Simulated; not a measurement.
# Gd2Mo2C3, PBE: a self-consistent calculation at fixed positions

Program: an electronic-structure code (development build), plane waves with its own PAW datasets. The cell is strained, with displaced atoms. It was generated, and needn't be a real material.

## Input

Lengths are in Å, energies in eV and positions fractional. Keys for the starting density, mixing and convergence are left out.

```yaml
crystal:
  lattice:
    - [-0.004748, 3.229019, 0.093548]
    - [5.873866, -1.622902, 0.062582]
    - [2.137347, -0.150691, -5.516816]
  atoms:
    - { symbol: Gd, position: [0.451187, 0.791334, 0.755774] }
    - { symbol: Gd, position: [0.652938, 0.181282, 0.160205] }
    - { symbol: Mo, position: [0.137417, 0.335055, 0.696292] }
    - { symbol: Mo, position: [0.87891, 0.723449, 0.27998] }
    - { symbol: C, position: [0.270577, 0.475803, 0.262853] }
    - { symbol: C, position: [0.766956, 0.488949, 0.735462] }
    - { symbol: C, position: [0.944304, 0.971904, 0.982065] }
kpoints:
  mp_grid: { grid: [6, 3, 3], shift: [0.0, 0.0, 0.0] }
magnetization:
  spin_polarized: false
scf:
  occupations: { method: fermi_dirac }
  lower_state_search: "off"
hamiltonian:
  pseudopotentials: { kind: paw }
  xc: pbe
basis:
  ecutwfc: 420
```

## Result

- Free energy: -29314.3407 eV per cell, -4187.7630 eV per atom (its zero depends on the PAW datasets)
- Energy extrapolated to zero smearing: -29313.6329 eV per cell
- Valence electrons: 76
- k-points at the start of the run: 28
- Spin: not polarised

Electrons near each atom are the smooth valence density's integral over a sphere (radii in Å: Gd 1.40, Mo 1.40, C 1.06). The spheres may overlap, only waves up to 11 Å⁻¹ are summed, and the values aren't ionic charges.

| Atom | Electrons |
|---|---|
| Gd 1 | 16.08 |
| Gd 2 | 16.11 |
| Mo 3 | 13.32 |
| Mo 4 | 13.01 |
| C 5 | 3.61 |
| C 6 | 4.24 |
| C 7 | 4.03 |

Long-wave Fourier components of the smooth valence density, as its integral over the cell times exp(-iG·r), in electrons:

| h k l | d, Å | Re | Im |
|---|---|---|---|
| 0 0 1 | 5.549 | 5.52 | 2.23 |
| 0 1 0 | 5.514 | -1.16 | 2.17 |
| 0 1 1 | 4.830 | 3.70 | -9.26 |
| 0 1 -1 | 3.374 | 12.5 | -0.16 |
| 1 0 0 | 3.110 | -3.20 | 5.97 |
| 1 -1 0 | 3.082 | -6.64 | 8.54 |
| 0 1 2 | 2.913 | -9.33 | -7.98 |
| 0 2 1 | 2.898 | -19.4 | -4.33 |
| 1 -1 -1 | 2.883 | 13.4 | -1.74 |
| 0 0 2 | 2.775 | -28.3 | -9.56 |
| 1 0 1 | 2.765 | 11.4 | 1.29 |
| 0 2 0 | 2.757 | -18.5 | 3.09 |
| 1 0 -1 | 2.664 | -18.2 | 9.96 |
| 1 -1 1 | 2.538 | -20.4 | -0.84 |

This state isn't known to be the ground state.
